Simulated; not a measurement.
# Mn2Fe4Si2, BLYP: a self-consistent calculation at fixed positions

Program: an electronic-structure code (development build), plane waves with its own PAW datasets. The cell is disordered. It was generated, and needn't be a real material.

## Input

Lengths are in Å, energies in eV and positions fractional. Keys for the starting density, mixing and convergence are left out.

```yaml
crystal:
  lattice:
    - [4.386205, 0.529717, -0.852971]
    - [-0.116497, 5.260246, 0.428036]
    - [0.523783, -0.072415, 4.213498]
  atoms:
    - { symbol: Mn, position: [0.786345, 0.964772, 0.463639], spin: 4.5 }
    - { symbol: Mn, position: [0.19839, 0.564789, 0.835892], spin: 4.5 }
    - { symbol: Fe, position: [0.513875, 0.198662, 0.030411], spin: 4.0 }
    - { symbol: Fe, position: [0.993227, 0.548711, 0.32799], spin: -4.0 }
    - { symbol: Fe, position: [0.012172, 0.145977, 0.918442], spin: -4.0 }
    - { symbol: Fe, position: [0.683518, 0.671787, 0.87757], spin: -4.0 }
    - { symbol: Si, position: [0.279556, 0.938788, 0.358526] }
    - { symbol: Si, position: [0.56571, 0.407867, 0.479887] }
kpoints:
  mp_grid: { grid: [4, 4, 4], shift: [0.5, 0.0, 0.0] }
magnetization:
  spin_polarized: true
scf:
  occupations: { method: fermi_dirac }
hamiltonian:
  pseudopotentials: { kind: paw }
  xc: blyp
basis:
  ecutwfc: 420
```

## Result

- Free energy: -27041.4897 eV per cell, -3380.1862 eV per atom (its zero depends on the PAW datasets)
- Energy extrapolated to zero smearing: -27041.3446 eV per cell
- Valence electrons: 102
- k-points at the start of the run: 32
- Spin: collinear
- Total spin moment of the cell: about -4.9 μB

Electrons near each atom are the smooth valence density's integral over a sphere (radii in Å: Mn 1.40, Fe 1.40, Si 1.40). The spheres may overlap, only waves up to 11 Å⁻¹ are summed, and the values aren't ionic charges. The spin moments are the program's own, from other spheres that don't overlap.

| Atom | Electrons | Spin moment, μB |
|---|---|---|
| Mn 1 | 15.12 | -1.40 |
| Mn 2 | 15.04 | 2.00 |
| Fe 3 | 16.34 | -1.09 |
| Fe 4 | 16.20 | -1.29 |
| Fe 5 | 15.96 | -1.79 |
| Fe 6 | 16.06 | -1.48 |
| Si 7 | 3.78 | 0.04 |
| Si 8 | 3.88 | 0.03 |

Long-wave Fourier components of the smooth valence density, as the integral over the cell of the density times exp(-iG·r), in electrons:

| h k l | d, Å | Re | Im |
|---|---|---|---|
| 0 1 0 | 5.250 | -6.07 | -0.34 |
| 1 0 0 | 4.472 | 12.4 | 12.2 |
| 0 0 1 | 4.227 | 18.9 | 7.31 |
| 1 1 0 | 3.557 | -13.0 | 16.7 |
| 0 1 1 | 3.405 | -8.58 | -16.7 |
| 1 -1 0 | 3.270 | 1.45 | 8.60 |
| 1 0 -1 | 3.194 | -13.5 | -4.51 |
| 0 1 -1 | 3.190 | 0.73 | -10.4 |
| 1 0 1 | 2.963 | -5.71 | -10.2 |
| 1 1 -1 | 2.741 | -5.95 | -17.7 |
| 1 -1 -1 | 2.716 | 20.4 | -19.9 |
| 1 1 1 | 2.702 | 10.4 | -0.77 |
| 0 2 0 | 2.625 | 7.71 | -33.1 |
| 1 -1 1 | 2.473 | -5.90 | 8.30 |

This state isn't known to be the ground state.
